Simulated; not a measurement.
# Be5Au, r2SCAN: a self-consistent calculation at fixed positions

Program: an electronic-structure code (development build), plane waves with its own PAW datasets. The cell is strained, with displaced atoms. It was generated, and needn't be a real material.

## Input

Lengths are in Å, energies in eV and positions fractional. Keys for the starting density, mixing and convergence are left out.

```yaml
crystal:
  lattice:
    - [0.000882, 2.958442, 2.968412]
    - [2.966969, -0.000137, 2.969431]
    - [2.956663, 2.949154, 0.01017]
  atoms:
    - { symbol: Be, position: [0.63667, 0.599424, 0.621723] }
    - { symbol: Be, position: [0.115738, 0.667312, 0.622546] }
    - { symbol: Be, position: [0.636367, 0.647994, 0.168885] }
    - { symbol: Be, position: [0.613172, 0.073624, 0.638999] }
    - { symbol: Au, position: [0.032193, 0.001659, 0.983005] }
    - { symbol: Be, position: [0.26539, 0.331118, 0.189522] }
kpoints:
  mp_grid: { grid: [5, 5, 5], shift: [0.5, 0.0, 0.0] }
magnetization:
  spin_polarized: false
scf:
  occupations: { method: gaussian, width: 0.2346 }
  lower_state_search: "off"
hamiltonian:
  pseudopotentials: { kind: paw }
  xc: r2scan
basis:
  ecutwfc: 500
```

## Result

- Free energy: -13629.2323 eV per cell, -2271.5387 eV per atom (its zero depends on the PAW datasets)
- Energy extrapolated to zero smearing: -13629.2185 eV per cell
- Valence electrons: 29
- k-points at the start of the run: 63
- Spin: not polarised

Electrons near each atom are the smooth valence density's integral over a sphere (radii in Å: Be 1.31, Au 1.40). The spheres may overlap, only waves up to 11 Å⁻¹ are summed, and the values aren't ionic charges.

| Atom | Electrons |
|---|---|
| Be 1 | 2.78 |
| Be 2 | 2.73 |
| Be 3 | 2.71 |
| Be 4 | 2.74 |
| Au 5 | 18.40 |
| Be 6 | 2.17 |

Long-wave Fourier components of the smooth valence density, as its integral over the cell times exp(-iG·r), in electrons:

| h k l | d, Å | Re | Im |
|---|---|---|---|
| 0 1 0 | 3.422 | 11.7 | 0.80 |
| 1 1 1 | 3.422 | 11.6 | -1.43 |
| 1 0 0 | 3.420 | 11.5 | -2.07 |
| 0 0 1 | 3.406 | 11.7 | 1.79 |
| 1 1 0 | 2.964 | 10.6 | -2.19 |
| 0 1 1 | 2.961 | 11.0 | 1.13 |
| 1 0 1 | 2.954 | 11.1 | -1.32 |
| 1 2 1 | 2.099 | 7.64 | -1.25 |
| 2 1 1 | 2.095 | 7.30 | -2.37 |
| 1 -1 0 | 2.095 | 7.58 | -1.42 |
| 1 0 -1 | 2.091 | 7.30 | -2.38 |
| 0 1 -1 | 2.089 | 7.58 | -1.09 |
| 1 1 2 | 2.088 | 7.71 | 0.08 |
| 2 2 1 | 1.789 | 5.34 | -1.62 |

This state isn't known to be the ground state.
